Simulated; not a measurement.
# Cu2, PBE: a self-consistent calculation at fixed positions

Program: an electronic-structure code (development build), plane waves with its own PAW datasets. The cell is a known structure type with other elements put in, at an estimated volume. It was generated, and needn't be a real material.

## Input

Lengths are in Å, energies in eV and positions fractional. Keys for the starting density, mixing and convergence are left out.

```yaml
crystal:
  lattice:
    - [2.616873, 0.0, 0.0]
    - [-1.308437, 2.266282, 0.0]
    - [0.0, 0.0, 4.169643]
  atoms:
    - { symbol: Cu, position: [0.33333, 0.66667, 0.25] }
    - { symbol: Cu, position: [0.66666, 0.33333, 0.75] }
kpoints:
  mp_grid: { grid: [8, 8, 4], shift: [0.0, 0.0, 0.0] }
magnetization:
  spin_polarized: false
scf:
  occupations: { method: fermi_dirac }
  lower_state_search: "off"
hamiltonian:
  pseudopotentials: { kind: paw }
  xc: pbe
basis:
  ecutwfc: 420
```

## Result

- Free energy: -13250.3129 eV per cell, -6625.1565 eV per atom (its zero depends on the PAW datasets)
- Energy extrapolated to zero smearing: -13250.2970 eV per cell
- Valence electrons: 38
- k-points at the start of the run: 30
- Spin: not polarised

Electrons near each atom are the smooth valence density's integral over a sphere (radii in Å: Cu 1.40). The spheres may overlap, only waves up to 11 Å⁻¹ are summed, and the values aren't ionic charges.

| Atom | Electrons |
|---|---|
| Cu 1 | 18.79 |
| Cu 2 | 18.79 |

Long-wave Fourier components of the smooth valence density, as its integral over the cell times exp(-iG·r), in electrons:

| h k l | d, Å | Re | Im |
|---|---|---|---|
| 1 0 0 | 2.266 | -12.4 | 0.00 |
| 0 1 0 | 2.266 | -12.4 | 0.00 |
| 1 -1 0 | 2.266 | -12.4 | 0.00 |
| 0 0 2 | 2.085 | -23.4 | 0.00 |
| 1 0 1 | 1.991 | -19.6 | 0.00 |
| 1 0 -1 | 1.991 | 19.6 | 0.00 |
| 1 -1 1 | 1.991 | 19.6 | 0.00 |
| 1 -1 -1 | 1.991 | -19.6 | 0.00 |
| 0 1 1 | 1.991 | 19.6 | 0.00 |
| 0 1 -1 | 1.991 | -19.6 | 0.00 |
| 0 1 2 | 1.534 | 8.84 | 0.00 |
| 0 1 -2 | 1.534 | 8.84 | 0.00 |
| 1 0 2 | 1.534 | 8.84 | 0.00 |
| 1 0 -2 | 1.534 | 8.84 | 0.00 |

This state isn't known to be the ground state.
